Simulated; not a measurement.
# Tm2Cs2Se6Zn2, PBE: a self-consistent calculation at fixed positions

Program: an electronic-structure code (development build), plane waves with its own PAW datasets. The cell is strained, with displaced atoms. It was generated, and needn't be a real material.

## Input

Lengths are in Å, energies in eV and positions fractional. Keys for the starting density, mixing and convergence are left out.

```yaml
crystal:
  lattice:
    - [4.090132, 0.003917, -0.01877]
    - [2.037514, -7.889652, 0.006239]
    - [0.049477, 0.021361, -10.911317]
  atoms:
    - { symbol: Tm, position: [0.056945, 0.978964, 0.003444] }
    - { symbol: Tm, position: [0.050062, 0.981621, 0.490091] }
    - { symbol: Cs, position: [0.75174, 0.541795, 0.766069] }
    - { symbol: Cs, position: [0.285775, 0.487234, 0.241238] }
    - { symbol: Se, position: [0.373984, 0.250913, 0.94707] }
    - { symbol: Se, position: [0.653531, 0.776417, 0.423679] }
    - { symbol: Se, position: [0.624644, 0.786689, 0.041879] }
    - { symbol: Se, position: [0.382417, 0.224366, 0.562114] }
    - { symbol: Se, position: [0.038615, 0.894017, 0.753403] }
    - { symbol: Se, position: [0.94967, 0.131419, 0.25687] }
    - { symbol: Zn, position: [0.422668, 0.09546, 0.762185] }
    - { symbol: Zn, position: [0.53777, 0.902058, 0.246714] }
kpoints:
  mp_grid: { grid: [5, 3, 2], shift: [0.5, 0.5, 0.0] }
magnetization:
  spin_polarized: false
scf:
  occupations: { method: fermi_dirac }
  lower_state_search: "off"
hamiltonian:
  pseudopotentials: { kind: paw }
  xc: pbe
basis:
  ecutwfc: 420
```

## Result

- Free energy: -76630.9024 eV per cell, -6385.9085 eV per atom (its zero depends on the PAW datasets)
- Energy extrapolated to zero smearing: -76630.4622 eV per cell
- Valence electrons: 184
- k-points at the start of the run: 16
- Spin: not polarised

Electrons near each atom are the smooth valence density's integral over a sphere (radii in Å: Tm 1.40, Cs 1.40, Se 1.40, Zn 1.40). The spheres may overlap, only waves up to 11 Å⁻¹ are summed, and the values aren't ionic charges.

| Atom | Electrons |
|---|---|
| Tm 1 | 20.95 |
| Tm 2 | 20.88 |
| Cs 3 | 6.71 |
| Cs 4 | 6.70 |
| Se 5 | 15.03 |
| Se 6 | 15.28 |
| Se 7 | 15.26 |
| Se 8 | 15.03 |
| Se 9 | 15.09 |
| Se 10 | 15.01 |
| Zn 11 | 11.36 |
| Zn 12 | 11.47 |

Long-wave Fourier components of the smooth valence density, as its integral over the cell times exp(-iG·r), in electrons:

| h k l | d, Å | Re | Im |
|---|---|---|---|
| 0 0 1 | 10.911 | 3.63 | -2.11 |
| 0 1 0 | 7.892 | 76.6 | 4.47 |
| 0 1 -1 | 6.406 | -12.7 | 2.25 |
| 0 1 1 | 6.382 | 9.66 | 0.33 |
| 0 0 2 | 5.455 | 20.0 | 8.45 |
| 0 1 -2 | 4.496 | 21.2 | 2.01 |
| 0 1 2 | 4.479 | 12.8 | 5.91 |
| 1 0 0 | 3.961 | 5.05 | -11.3 |
| 1 1 0 | 3.957 | -2.37 | -6.18 |
| 0 2 0 | 3.946 | 3.77 | 12.9 |
| 1 0 1 | 3.735 | 14.1 | -2.34 |
| 1 1 1 | 3.730 | -18.2 | -2.67 |
| 0 2 -1 | 3.715 | -1.21 | 4.21 |
| 1 0 -1 | 3.712 | -20.7 | -2.19 |

This state isn't known to be the ground state.
